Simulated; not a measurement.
# Mg6Pt2, a composed functional: a self-consistent calculation at fixed positions

Program: an electronic-structure code (development build), plane waves with its own PAW datasets. The cell is strained, with displaced atoms. It was generated, and needn't be a real material.

## Input

Lengths are in Å, energies in eV and positions fractional. Keys for the starting density, mixing and convergence are left out.

```yaml
crystal:
  lattice:
    - [4.539708, -0.027878, 0.073328]
    - [-2.293997, 3.924555, 0.000167]
    - [0.133327, 0.077326, 8.144964]
  atoms:
    - { symbol: Mg, position: [0.027597, 0.022801, 0.231016] }
    - { symbol: Mg, position: [0.955552, 0.992832, 0.751195] }
    - { symbol: Pt, position: [0.334262, 0.663694, 0.250659] }
    - { symbol: Pt, position: [0.646589, 0.327984, 0.759186] }
    - { symbol: Mg, position: [0.316224, 0.676624, 0.560771] }
    - { symbol: Mg, position: [0.712686, 0.376165, 0.051828] }
    - { symbol: Mg, position: [0.267827, 0.613708, 0.944122] }
    - { symbol: Mg, position: [0.669418, 0.300238, 0.422606] }
kpoints:
  mp_grid: { grid: [3, 3, 1], shift: [0, 0, 0] }
magnetization:
  spin_polarized: false
scf:
  occupations: { method: fermi_dirac }
hamiltonian:
  pseudopotentials: { kind: paw }
  xc: { exchange: pbe, correlation: pbe, exx: { coeff: 0.204 } }
basis:
  ecutwfc: 420
```

## Result

The hybrid ran on the mesh above. Its free energy and density were then corrected to a 5×5×3 mesh, by adding the change that a PBE run showed between the two meshes.

- Free energy: -36593.5304 eV per cell, -4574.1913 eV per atom (its zero depends on the PAW datasets)
- Valence electrons: 96
- k-points at the start of the run: 5
- Spin: not polarised

Electrons near each atom are the smooth valence density's integral over a sphere (radii in Å: Mg 1.40, Pt 1.40). The spheres may overlap, only waves up to 11 Å⁻¹ are summed, and the values aren't ionic charges.

| Atom | Electrons |
|---|---|
| Mg 1 | 9.21 |
| Mg 2 | 9.19 |
| Pt 3 | 17.17 |
| Pt 4 | 17.15 |
| Mg 5 | 9.11 |
| Mg 6 | 9.29 |
| Mg 7 | 9.21 |
| Mg 8 | 9.06 |

Long-wave Fourier components of the smooth valence density, as its integral over the cell times exp(-iG·r), in electrons:

| h k l | d, Å | Re | Im |
|---|---|---|---|
| 0 0 1 | 8.141 | 2.79 | -0.63 |
| 0 0 2 | 4.070 | -20.3 | 1.35 |
| 1 -1 0 | 3.947 | -15.5 | 1.24 |
| 0 1 0 | 3.910 | -15.1 | -1.94 |
| 1 0 0 | 3.903 | -9.16 | -0.56 |
| 1 -1 1 | 3.578 | 13.4 | -0.52 |
| 1 0 1 | 3.572 | -9.41 | 0.47 |
| 0 1 1 | 3.551 | 6.28 | -0.83 |
| 1 -1 -1 | 3.526 | -9.27 | -2.51 |
| 0 1 -1 | 3.498 | -15.5 | -1.42 |
| 1 0 -1 | 3.469 | 17.4 | 1.47 |
| 1 0 2 | 2.872 | -9.81 | -3.73 |
| 1 -1 2 | 2.860 | -14.4 | -3.82 |
| 0 1 2 | 2.847 | -10.2 | -0.92 |

This state isn't known to be the ground state.
